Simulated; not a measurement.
# As2B4O8F2, LDA: a self-consistent calculation at fixed positions

Program: an electronic-structure code (development build), plane waves with its own PAW datasets. The cell is a known structure type with other elements put in, at an estimated volume. It was generated, and needn't be a real material.

## Input

Lengths are in Å, energies in eV and positions fractional. Keys for the starting density, mixing and convergence are left out.

```yaml
crystal:
  lattice:
    - [4.164447, 0.0, 0.0]
    - [-1.547382, 5.855345, 0.0]
    - [-0.599701, -0.508274, 6.665953]
  atoms:
    - { symbol: As, position: [0.3818, 0.5996, 0.29303] }
    - { symbol: As, position: [0.6182, 0.4004, 0.70697] }
    - { symbol: B, position: [0.024, 0.95, 0.288] }
    - { symbol: B, position: [0.976, 0.05, 0.712] }
    - { symbol: O, position: [0.35, 0.967, 0.2961] }
    - { symbol: O, position: [0.65, 0.033, 0.7039] }
    - { symbol: F, position: [0.537, 0.249, 0.0955] }
    - { symbol: F, position: [0.463, 0.751, 0.9045] }
    - { symbol: O, position: [0.826, 0.743, 0.2816] }
    - { symbol: O, position: [0.174, 0.257, 0.7184] }
    - { symbol: B, position: [0.61, 0.172, 0.278] }
    - { symbol: B, position: [0.39, 0.828, 0.722] }
    - { symbol: O, position: [0.581, 0.346, 0.4222] }
    - { symbol: O, position: [0.419, 0.654, 0.5778] }
    - { symbol: O, position: [0.911, 0.13, 0.293] }
    - { symbol: O, position: [0.089, 0.87, 0.707] }
kpoints:
  mp_grid: { grid: [5, 3, 3], shift: [0.5, 0.0, 0.0] }
magnetization:
  spin_polarized: false
scf:
  occupations: { method: fermi_dirac, width: 0.0963 }
  lower_state_search: "off"
hamiltonian:
  pseudopotentials: { kind: paw }
  xc: lda
basis:
  ecutwfc: 420
```

## Result

- Free energy: -16183.3717 eV per cell, -1011.4607 eV per atom (its zero depends on the PAW datasets)
- Energy extrapolated to zero smearing: -16183.3717 eV per cell
- Valence electrons: 104
- k-points at the start of the run: 23
- Spin: not polarised

Electrons near each atom are the smooth valence density's integral over a sphere (radii in Å: As 1.40, B 1.15, O 0.95, F 0.96). The spheres may overlap, only waves up to 11 Å⁻¹ are summed, and the values aren't ionic charges.

| Atom | Electrons |
|---|---|
| As 1 | 14.23 |
| As 2 | 14.23 |
| B 3 | 6.22 |
| B 4 | 6.22 |
| O 5 | 6.05 |
| O 6 | 6.05 |
| F 7 | 6.84 |
| F 8 | 6.84 |
| O 9 | 5.95 |
| O 10 | 5.95 |
| B 11 | 6.23 |
| B 12 | 6.23 |
| O 13 | 5.86 |
| O 14 | 5.86 |
| O 15 | 6.16 |
| O 16 | 6.16 |

Long-wave Fourier components of the smooth valence density, as its integral over the cell times exp(-iG·r), in electrons:

| h k l | d, Å | Re | Im |
|---|---|---|---|
| 0 0 1 | 6.666 | -16.6 | 0.00 |
| 0 1 0 | 5.838 | -2.83 | 0.00 |
| 0 1 -1 | 4.567 | -0.64 | 0.00 |
| 0 1 1 | 4.235 | 9.54 | 0.00 |
| 1 0 0 | 4.004 | -29.3 | 0.00 |
| 1 -1 0 | 3.797 | 5.66 | 0.00 |
| 1 0 -1 | 3.605 | 3.56 | 0.00 |
| 1 -1 -1 | 3.374 | -9.66 | 0.00 |
| 0 0 2 | 3.333 | -38.4 | 0.00 |
| 1 0 1 | 3.282 | -2.53 | 0.00 |
| 1 -1 1 | 3.229 | 0.77 | 0.00 |
| 0 1 -2 | 2.994 | 6.26 | 0.00 |
| 1 1 0 | 2.961 | 29.2 | 0.00 |
| 0 2 0 | 2.919 | -8.44 | 0.00 |

This state isn't known to be the ground state.
